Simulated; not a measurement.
# Cd4Pd4Eu4, a composed functional: a self-consistent calculation at fixed positions

Program: an electronic-structure code (development build), plane waves with its own PAW datasets. The cell is a known structure type with other elements put in, then strained and with its atoms displaced. It was generated, and needn't be a real material.

## Input

Lengths are in Å, energies in eV and positions fractional. Keys for the starting density, mixing and convergence are left out.

```yaml
crystal:
  lattice:
    - [7.451282, -0.0259, 0.010284]
    - [-0.015453, 4.432611, -0.01741]
    - [0.011965, -0.033947, 8.736126]
  atoms:
    - { symbol: Cd, position: [0.123731, 0.201309, 0.027394] }
    - { symbol: Cd, position: [0.338046, 0.676446, 0.500713] }
    - { symbol: Cd, position: [0.634629, 0.164358, 0.440713] }
    - { symbol: Cd, position: [0.838209, 0.70307, 0.950197] }
    - { symbol: Pd, position: [0.258007, 0.196591, 0.404235] }
    - { symbol: Pd, position: [0.240922, 0.771505, 0.903215] }
    - { symbol: Pd, position: [0.731984, 0.26955, 0.096084] }
    - { symbol: Pd, position: [0.752842, 0.704322, 0.607632] }
    - { symbol: Eu, position: [0.034558, 0.182446, 0.668015] }
    - { symbol: Eu, position: [0.469365, 0.775894, 0.179446] }
    - { symbol: Eu, position: [0.519248, 0.270807, 0.834879] }
    - { symbol: Eu, position: [0.998549, 0.713491, 0.347686] }
kpoints:
  mp_grid: { grid: [3, 4, 2], shift: [0.0, 0.0, 0.5] }
magnetization:
  spin_polarized: false
scf:
  occupations: { method: gaussian, width: 0.1563 }
  lower_state_search: "off"
hamiltonian:
  pseudopotentials: { kind: paw }
  xc: { exchange: { pbe: 0.86, slater: 0.14 }, correlation: lyp }
basis:
  ecutwfc: 420
```

## Result

- Free energy: -95536.8323 eV per cell, -7961.4027 eV per atom (its zero depends on the PAW datasets)
- Energy extrapolated to zero smearing: -95536.4071 eV per cell
- Valence electrons: 220
- k-points at the start of the run: 12
- Spin: not polarised

Electrons near each atom are the smooth valence density's integral over a sphere (radii in Å: Cd 1.40, Pd 1.40, Eu 1.40). The spheres may overlap, only waves up to 11 Å⁻¹ are summed, and the values aren't ionic charges.

| Atom | Electrons |
|---|---|
| Cd 1 | 18.95 |
| Cd 2 | 19.10 |
| Cd 3 | 18.83 |
| Cd 4 | 18.90 |
| Pd 5 | 17.57 |
| Pd 6 | 17.41 |
| Pd 7 | 17.38 |
| Pd 8 | 17.27 |
| Eu 9 | 14.76 |
| Eu 10 | 14.78 |
| Eu 11 | 14.75 |
| Eu 12 | 14.79 |

Long-wave Fourier components of the smooth valence density, as its integral over the cell times exp(-iG·r), in electrons:

| h k l | d, Å | Re | Im |
|---|---|---|---|
| 0 0 1 | 8.736 | -1.27 | -2.98 |
| 1 0 0 | 7.451 | -0.50 | -3.39 |
| 1 0 1 | 5.677 | 9.35 | 14.6 |
| 1 0 -1 | 5.662 | 17.2 | -1.44 |
| 0 1 0 | 4.432 | 4.87 | 1.61 |
| 0 0 2 | 4.368 | 51.1 | 16.7 |
| 0 1 -1 | 3.965 | 2.80 | 0.94 |
| 0 1 1 | 3.940 | -5.96 | -8.68 |
| 1 -1 0 | 3.821 | -0.01 | -12.0 |
| 1 1 0 | 3.798 | 1.98 | -5.65 |
| 1 0 2 | 3.773 | 30.9 | -8.61 |
| 1 0 -2 | 3.764 | -23.2 | 0.52 |
| 2 0 0 | 3.726 | -25.7 | -8.93 |
| 1 -1 1 | 3.511 | 4.79 | 7.45 |

This state isn't known to be the ground state.
